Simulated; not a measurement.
# NdNi2Ge2, PBE: a self-consistent calculation at fixed positions

Program: an electronic-structure code (development build), plane waves with its own PAW datasets. The cell is a known structure type with other elements put in, then strained and with its atoms displaced. It was generated, and needn't be a real material.

## Input

Lengths are in Å, energies in eV and positions fractional. Keys for the starting density, mixing and convergence are left out.

```yaml
crystal:
  lattice:
    - [0.055563, 4.204942, -0.002824]
    - [4.314274, 0.055563, 0.075963]
    - [2.097642, 2.133497, -4.924702]
  atoms:
    - { symbol: Nd, position: [0.013267, 0.003174, 0.994872] }
    - { symbol: Ni, position: [0.76011, 0.245581, 0.507938] }
    - { symbol: Ni, position: [0.232166, 0.750201, 0.512261] }
    - { symbol: Ge, position: [0.37641, 0.376439, 0.246989] }
    - { symbol: Ge, position: [0.636274, 0.626329, 0.746459] }
kpoints:
  mp_grid: { grid: [5, 5, 4], shift: [0.0, 0.5, 0.5] }
magnetization:
  spin_polarized: false
scf:
  occupations: { method: fermi_dirac }
  lower_state_search: "off"
hamiltonian:
  pseudopotentials: { kind: paw }
  xc: pbe
basis:
  ecutwfc: 420
```

## Result

- Free energy: -27601.9100 eV per cell, -5520.3820 eV per atom (its zero depends on the PAW datasets)
- Energy extrapolated to zero smearing: -27601.5723 eV per cell
- Valence electrons: 78
- k-points at the start of the run: 50
- Spin: not polarised

Electrons near each atom are the smooth valence density's integral over a sphere (radii in Å: Nd 1.40, Ni 1.38, Ge 1.40). The spheres may overlap, only waves up to 11 Å⁻¹ are summed, and the values aren't ionic charges.

| Atom | Electrons |
|---|---|
| Nd 1 | 11.47 |
| Ni 2 | 17.68 |
| Ni 3 | 17.69 |
| Ge 4 | 13.15 |
| Ge 5 | 13.24 |

Long-wave Fourier components of the smooth valence density, as its integral over the cell times exp(-iG·r), in electrons:

| h k l | d, Å | Re | Im |
|---|---|---|---|
| 0 0 1 | 4.959 | -22.0 | 2.38 |
| 0 1 0 | 4.006 | -6.53 | -0.04 |
| 0 1 1 | 3.904 | -7.82 | -0.03 |
| 1 0 1 | 3.873 | -9.70 | -0.04 |
| 1 0 0 | 3.868 | -3.87 | -0.05 |
| 1 1 1 | 3.050 | -1.32 | -0.31 |
| 1 -1 0 | 2.971 | -1.42 | -1.31 |
| 0 1 -1 | 2.669 | 18.3 | -0.67 |
| 1 1 0 | 2.626 | 30.1 | 0.42 |
| 1 0 2 | 2.601 | 19.0 | -0.24 |
| 1 0 -1 | 2.596 | 15.6 | -1.62 |
| 0 1 2 | 2.580 | 18.8 | 0.52 |
| 1 -1 1 | 2.578 | 30.7 | -1.47 |
| 1 1 2 | 2.571 | 30.6 | -2.44 |

This state isn't known to be the ground state.
